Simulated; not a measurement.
# Na3SO4F, a composed functional: a self-consistent calculation at fixed positions

Program: an electronic-structure code (development build), plane waves with its own PAW datasets. The cell is strained, with displaced atoms. It was generated, and needn't be a real material.

## Input

Lengths are in Å, energies in eV and positions fractional. Keys for the starting density, mixing and convergence are left out.

```yaml
crystal:
  lattice:
    - [4.833839, -0.036604, -0.045843]
    - [-0.188424, 4.773098, -0.09169]
    - [-0.196447, -0.246687, 4.748626]
  atoms:
    - { symbol: Na, position: [0.492614, 0.49577, 0.990769] }
    - { symbol: Na, position: [0.010788, 0.499363, 0.495884] }
    - { symbol: Na, position: [0.498727, 0.007729, 0.504779] }
    - { symbol: S, position: [0.49703, 0.491869, 0.49867] }
    - { symbol: O, position: [0.304035, 0.319018, 0.326498] }
    - { symbol: O, position: [0.679174, 0.664122, 0.331531] }
    - { symbol: O, position: [0.317906, 0.665974, 0.671736] }
    - { symbol: O, position: [0.68371, 0.322915, 0.663514] }
    - { symbol: F, position: [0.00731, 0.005604, 0.997229] }
kpoints:
  mp_grid: { grid: [2, 2, 2], shift: [0, 0, 0] }
magnetization:
  spin_polarized: false
scf:
  occupations: { method: cold, width: 0.1227 }
hamiltonian:
  pseudopotentials: { kind: paw }
  xc: { preset: r2scan0, exx: 0.109 }
basis:
  ecutwfc: 500
```

## Result

The hybrid ran on the mesh above. Its free energy and density were then corrected to a 4×4×4 mesh, by adding the change that an r2SCAN run showed between the two meshes.

- Free energy: -8451.6356 eV per cell, -939.0706 eV per atom (its zero depends on the PAW datasets)
- Valence electrons: 64
- k-points at the start of the run: 8
- Spin: not polarised

Electrons near each atom are the smooth valence density's integral over a sphere (radii in Å: Na 1.40, S 1.32, O 0.95, F 0.96). The spheres may overlap, only waves up to 11 Å⁻¹ are summed, and the values aren't ionic charges.

| Atom | Electrons |
|---|---|
| Na 1 | 9.45 |
| Na 2 | 9.95 |
| Na 3 | 9.59 |
| S 4 | 10.97 |
| O 5 | 6.18 |
| O 6 | 6.08 |
| O 7 | 6.12 |
| O 8 | 6.11 |
| F 9 | 6.67 |

Long-wave Fourier components of the smooth valence density, as its integral over the cell times exp(-iG·r), in electrons:

| h k l | d, Å | Re | Im |
|---|---|---|---|
| 1 0 0 | 4.822 | -13.6 | -1.49 |
| 0 1 0 | 4.760 | -15.2 | -1.46 |
| 0 0 1 | 4.741 | -15.5 | 0.47 |
| 0 1 -1 | 3.487 | 6.64 | 0.29 |
| 1 -1 0 | 3.476 | 5.69 | 0.34 |
| 1 0 -1 | 3.475 | 5.81 | 0.62 |
| 1 1 0 | 3.305 | 5.13 | 0.58 |
| 1 0 1 | 3.293 | 5.25 | -1.10 |
| 0 1 1 | 3.244 | 5.74 | 0.48 |
| 1 1 -1 | 2.829 | 21.9 | -13.5 |
| 1 -1 1 | 2.822 | 21.2 | -11.8 |
| 1 -1 -1 | 2.785 | 21.6 | 11.9 |
| 1 1 1 | 2.607 | 19.9 | 11.6 |
| 2 0 0 | 2.411 | 13.8 | -1.00 |

This state isn't known to be the ground state.
